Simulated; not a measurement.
# Cs2CuBrF2, r2SCAN: a self-consistent calculation at fixed positions

Program: an electronic-structure code (development build), plane waves with its own PAW datasets. The cell is a known structure type with other elements put in, then strained and with its atoms displaced. It was generated, and needn't be a real material.

## Input

Lengths are in Å, energies in eV and positions fractional. Keys for the starting density, mixing and convergence are left out.

```yaml
crystal:
  lattice:
    - [4.541939, 0.042436, -0.023846]
    - [-2.234219, 3.899863, 0.039886]
    - [-2.313339, 1.359767, 10.428372]
  atoms:
    - { symbol: Cs, position: [0.750621, 0.272744, 0.2103] }
    - { symbol: Cs, position: [0.159652, 0.765482, 0.755235] }
    - { symbol: Cu, position: [0.442536, 0.488199, 0.529842] }
    - { symbol: Br, position: [0.038552, 0.003095, 0.003411] }
    - { symbol: F, position: [0.510484, 0.563692, 0.345761] }
    - { symbol: F, position: [0.57407, 0.394744, 0.685065] }
kpoints:
  mp_grid: { grid: [5, 5, 2], shift: [0.5, 0.5, 0.0] }
magnetization:
  spin_polarized: true
scf:
  occupations: { method: methfessel_paxton, width: 0.0848 }
hamiltonian:
  pseudopotentials: { kind: paw }
  xc: r2scan
basis:
  ecutwfc: 500
```

## Result

- Free energy: -22420.1336 eV per cell, -3736.6889 eV per atom (its zero depends on the PAW datasets)
- Energy extrapolated to zero smearing: -22420.1336 eV per cell
- Valence electrons: 58
- k-points at the start of the run: 26
- Spin: collinear, with every site's spin moment under 0.01 μB

Electrons near each atom are the smooth valence density's integral over a sphere (radii in Å: Cs 1.40, Cu 1.40, Br 1.40, F 0.96). The spheres may overlap, only waves up to 11 Å⁻¹ are summed, and the values aren't ionic charges.

| Atom | Electrons |
|---|---|
| Cs 1 | 6.71 |
| Cs 2 | 6.75 |
| Cu 3 | 19.04 |
| Br 4 | 6.14 |
| F 5 | 6.68 |
| F 6 | 6.86 |

Long-wave Fourier components of the smooth valence density, as its integral over the cell times exp(-iG·r), in electrons:

| h k l | d, Å | Re | Im |
|---|---|---|---|
| 0 0 1 | 10.406 | -15.8 | 4.14 |
| 0 0 2 | 5.203 | 3.22 | -7.54 |
| 1 0 0 | 3.930 | -20.0 | -2.81 |
| 0 1 0 | 3.883 | -22.4 | -2.60 |
| 1 -1 -1 | 3.876 | -24.5 | -5.68 |
| 1 0 -1 | 3.842 | 17.4 | 4.60 |
| 0 1 1 | 3.815 | 21.6 | -1.49 |
| 1 -1 0 | 3.767 | 19.8 | -3.22 |
| 1 0 1 | 3.530 | 29.6 | 3.42 |
| 1 -1 -2 | 3.510 | 24.5 | 9.59 |
| 0 1 -1 | 3.483 | 25.9 | 2.14 |
| 0 0 3 | 3.469 | -0.92 | 3.64 |
| 1 0 -2 | 3.349 | -7.56 | -11.4 |
| 0 1 2 | 3.342 | -12.5 | 4.07 |

This state isn't known to be the ground state.
